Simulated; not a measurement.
# O4Zr2, Hartree-Fock: a self-consistent calculation at fixed positions

Program: an electronic-structure code (development build), plane waves with its own PAW datasets. The cell is strained, with displaced atoms. It was generated, and needn't be a real material.

## Input

Lengths are in Å, energies in eV and positions fractional. Keys for the starting density, mixing and convergence are left out.

```yaml
crystal:
  lattice:
    - [3.5357656, 0.01276408, 0.00213717]
    - [0.01276408, 3.57350794, -0.00400653]
    - [0.00308339, -0.00578042, 5.1085676]
  atoms:
    - { symbol: O, position: [0.00373246, 0.54846725, 0.05412705] }
    - { symbol: O, position: [0.99669143, 0.47786814, 0.5537783] }
    - { symbol: O, position: [0.49087039, 0.97173457, 0.44311813] }
    - { symbol: O, position: [0.46373165, 0.01902436, 0.94273849] }
    - { symbol: Zr, position: [0.01087923, 0.96689038, 0.01801575] }
    - { symbol: Zr, position: [0.47386957, 0.52358907, 0.5214011] }
kpoints:
  mp_grid: { grid: [3, 3, 2], shift: [0, 0, 0] }
magnetization:
  spin_polarized: false
scf:
  occupations: { method: gaussian, width: 0.1122 }
hamiltonian:
  pseudopotentials: { kind: paw }
  xc: hf
basis:
  ecutwfc: 420
```

## Result

The hybrid ran on the mesh above. Its free energy and density were then corrected to a 5×5×4 mesh, by adding the change that a PBE run showed between the two meshes.

- Free energy: -10510.2599 eV per cell, -1751.7100 eV per atom (its zero depends on the PAW datasets)
- Valence electrons: 48
- k-points at the start of the run: 10
- Spin: not polarised

Electrons near each atom are the smooth valence density's integral over a sphere (radii in Å: O 0.95, Zr 1.40). The spheres may overlap, only waves up to 11 Å⁻¹ are summed, and the values aren't ionic charges.

| Atom | Electrons |
|---|---|
| O 1 | 6.46 |
| O 2 | 6.26 |
| O 3 | 6.24 |
| O 4 | 6.24 |
| Zr 5 | 12.99 |
| Zr 6 | 12.24 |

Long-wave Fourier components of the smooth valence density, as its integral over the cell times exp(-iG·r), in electrons:

| h k l | d, Å | Re | Im |
|---|---|---|---|
| 0 0 1 | 5.109 | 0.04 | 0.21 |
| 0 1 0 | 3.573 | 0.19 | 3.57 |
| 1 0 0 | 3.536 | 0.30 | -3.05 |
| 0 1 -1 | 2.931 | 10.1 | 2.40 |
| 0 1 1 | 2.925 | 12.6 | -0.49 |
| 1 0 1 | 2.909 | 11.6 | -1.77 |
| 1 0 -1 | 2.906 | 10.9 | 1.00 |
| 0 0 2 | 2.554 | 22.6 | -2.22 |
| 1 1 0 | 2.522 | -6.81 | -0.02 |
| 1 -1 0 | 2.504 | -7.04 | -1.39 |
| 1 1 -1 | 2.262 | -0.41 | 2.60 |
| 1 1 1 | 2.261 | 0.58 | 2.61 |
| 1 -1 1 | 2.251 | 0.24 | -5.13 |
| 1 -1 -1 | 2.247 | 0.57 | -5.31 |

This state isn't known to be the ground state.
